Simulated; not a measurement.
# Bi2YIF4Mg4Tl4, r2SCAN: a self-consistent calculation at fixed positions

Program: an electronic-structure code (development build), plane waves with its own PAW datasets. The cell is a stack of two films. It was generated, and needn't be a real material.

## Input

Lengths are in Å, energies in eV and positions fractional. Keys for the starting density, mixing and convergence are left out.

```yaml
crystal:
  lattice:
    - [3.814389, 0.007174, -0.023025]
    - [0.007174, 3.714948, 0.005885]
    - [-0.146708, 0.037497, 23.748731]
  atoms:
    - { symbol: Bi, position: [0.344047, 0.720455, 0.162275] }
    - { symbol: Bi, position: [0.297954, 0.618358, 0.379193] }
    - { symbol: "Y", position: [0.894268, 0.297645, 0.259798] }
    - { symbol: I, position: [0.845608, 0.207538, 0.045457] }
    - { symbol: F, position: [0.35217, 0.189177, 0.219738] }
    - { symbol: F, position: [0.937708, 0.740528, 0.206538] }
    - { symbol: F, position: [0.337411, 0.222674, 0.340087] }
    - { symbol: F, position: [0.837772, 0.784308, 0.331435] }
    - { symbol: Mg, position: [0.793506, 0.566429, 0.538859] }
    - { symbol: Mg, position: [0.757913, 0.557969, 0.679865] }
    - { symbol: Mg, position: [0.717359, 0.526038, 0.815287] }
    - { symbol: Mg, position: [0.685075, 0.604022, 0.952264] }
    - { symbol: Tl, position: [0.249879, 0.117492, 0.488653] }
    - { symbol: Tl, position: [0.229089, 0.081795, 0.62788] }
    - { symbol: Tl, position: [0.175602, 0.15606, 0.751931] }
    - { symbol: Tl, position: [0.303859, 0.154438, 0.892275] }
kpoints:
  mp_grid: { grid: [5, 5, 1], shift: [0.5, 0.5, 0.0] }
magnetization:
  spin_polarized: false
scf:
  occupations: { method: methfessel_paxton, width: 0.165 }
  lower_state_search: "off"
hamiltonian:
  pseudopotentials: { kind: paw }
  xc: r2scan
basis:
  ecutwfc: 500
```

## Result

- Free energy: -92984.0275 eV per cell, -5811.5017 eV per atom (its zero depends on the PAW datasets)
- Energy extrapolated to zero smearing: -92984.0247 eV per cell
- Valence electrons: 178
- k-points at the start of the run: 13
- Spin: not polarised

Electrons near each atom are the smooth valence density's integral over a sphere (radii in Å: Bi 1.40, Y 1.40, I 1.40, F 0.96, Mg 1.40, Tl 1.40). The spheres may overlap, only waves up to 11 Å⁻¹ are summed, and the values aren't ionic charges.

| Atom | Electrons |
|---|---|
| Bi 1 | 13.12 |
| Bi 2 | 13.45 |
| Y 3 | 9.09 |
| I 4 | 15.14 |
| F 5 | 6.88 |
| F 6 | 6.96 |
| F 7 | 6.99 |
| F 8 | 6.79 |
| Mg 9 | 8.86 |
| Mg 10 | 8.94 |
| Mg 11 | 8.91 |
| Mg 12 | 8.89 |
| Tl 13 | 11.42 |
| Tl 14 | 11.42 |
| Tl 15 | 11.46 |
| Tl 16 | 11.44 |

Long-wave Fourier components of the smooth valence density, as its integral over the cell times exp(-iG·r), in electrons:

| h k l | d, Å | Re | Im |
|---|---|---|---|
| 0 0 1 | 23.747 | -3.43 | -11.2 |
| 0 0 2 | 11.874 | -14.9 | 2.18 |
| 0 0 3 | 7.916 | 2.85 | 8.04 |
| 0 0 4 | 5.937 | 1.86 | 3.92 |
| 0 0 5 | 4.750 | 4.94 | 6.36 |
| 0 0 6 | 3.958 | 16.5 | -23.3 |
| 1 0 0 | 3.814 | 5.48 | -8.95 |
| 1 0 -1 | 3.773 | 6.11 | 19.8 |
| 1 0 1 | 3.759 | -10.9 | 18.1 |
| 0 1 0 | 3.715 | -8.31 | -13.5 |
| 0 1 1 | 3.672 | 11.7 | -6.87 |
| 0 1 -1 | 3.668 | -11.8 | -4.92 |
| 1 0 -2 | 3.644 | -9.96 | 20.0 |
| 1 0 2 | 3.619 | 4.17 | -1.10 |

This state isn't known to be the ground state.
